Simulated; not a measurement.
# SrNiO3, HSE06: a self-consistent calculation at fixed positions

Program: an electronic-structure code (development build), plane waves with its own PAW datasets. The cell is a known structure type with other elements put in, at an estimated volume. It was generated, and needn't be a real material.

## Input

Lengths are in Å, energies in eV and positions fractional. Keys for the starting density, mixing and convergence are left out.

```yaml
crystal:
  lattice:
    - [3.878221, 0.0, 0.0]
    - [0.0, 3.878221, 0.0]
    - [0.0, 0.0, 3.878221]
  atoms:
    - { symbol: Sr, position: [0.0, 0.0, 0.0], spin: 0.0 }
    - { symbol: Ni, position: [0.5, 0.5, 0.5], spin: 2.0 }
    - { symbol: O, position: [0.5, 0.5, 0.0], spin: 0.0 }
    - { symbol: O, position: [0.0, 0.5, 0.5], spin: 0.0 }
    - { symbol: O, position: [0.5, 0.0, 0.5], spin: 0.0 }
kpoints:
  mp_grid: { grid: [5, 5, 5], shift: [0, 0, 0] }
magnetization:
  spin_polarized: true
scf:
  occupations: { method: fermi_dirac }
hamiltonian:
  pseudopotentials: { kind: paw }
  xc: hse06
basis:
  ecutwfc: 420
```

## Result

- Free energy: -11086.0354 eV per cell, -2217.2071 eV per atom (its zero depends on the PAW datasets)
- Energy extrapolated to zero smearing: -11086.0113 eV per cell
- Valence electrons: 46
- k-points at the start of the run: 10
- Spin: collinear
- Total spin moment of the cell: about 0.0 μB

Electrons near each atom are the smooth valence density's integral over a sphere (radii in Å: Sr 1.40, Ni 1.38, O 0.95). The spheres may overlap, only waves up to 11 Å⁻¹ are summed, and the values aren't ionic charges. The spin moments are the program's own, from other spheres that don't overlap.

| Atom | Electrons | Spin moment, μB |
|---|---|---|
| Sr 1 | 8.02 | 0.01 |
| Ni 2 | 18.37 | 1.12 |
| O 3 | 5.62 | -0.38 |
| O 4 | 5.62 | -0.38 |
| O 5 | 5.62 | -0.38 |

Long-wave Fourier components of the smooth valence density, as its integral over the cell times exp(-iG·r), in electrons:

| h k l | d, Å | Re | Im |
|---|---|---|---|
| 0 0 1 | 3.878 | -13.8 | 0.00 |
| 0 1 0 | 3.878 | -13.8 | 0.00 |
| 1 0 0 | 3.878 | -13.8 | 0.00 |
| 0 1 1 | 2.742 | 12.7 | 0.00 |
| 0 1 -1 | 2.742 | 12.7 | 0.00 |
| 1 0 1 | 2.742 | 12.7 | 0.00 |
| 1 0 -1 | 2.742 | 12.7 | 0.00 |
| 1 1 0 | 2.742 | 12.7 | 0.00 |
| 1 -1 0 | 2.742 | 12.7 | 0.00 |
| 1 1 1 | 2.239 | 2.01 | 0.00 |
| 1 1 -1 | 2.239 | 2.01 | 0.00 |
| 1 -1 1 | 2.239 | 2.01 | 0.00 |
| 1 -1 -1 | 2.239 | 2.01 | 0.00 |
| 0 0 2 | 1.939 | 20.8 | 0.00 |

This state isn't known to be the ground state.
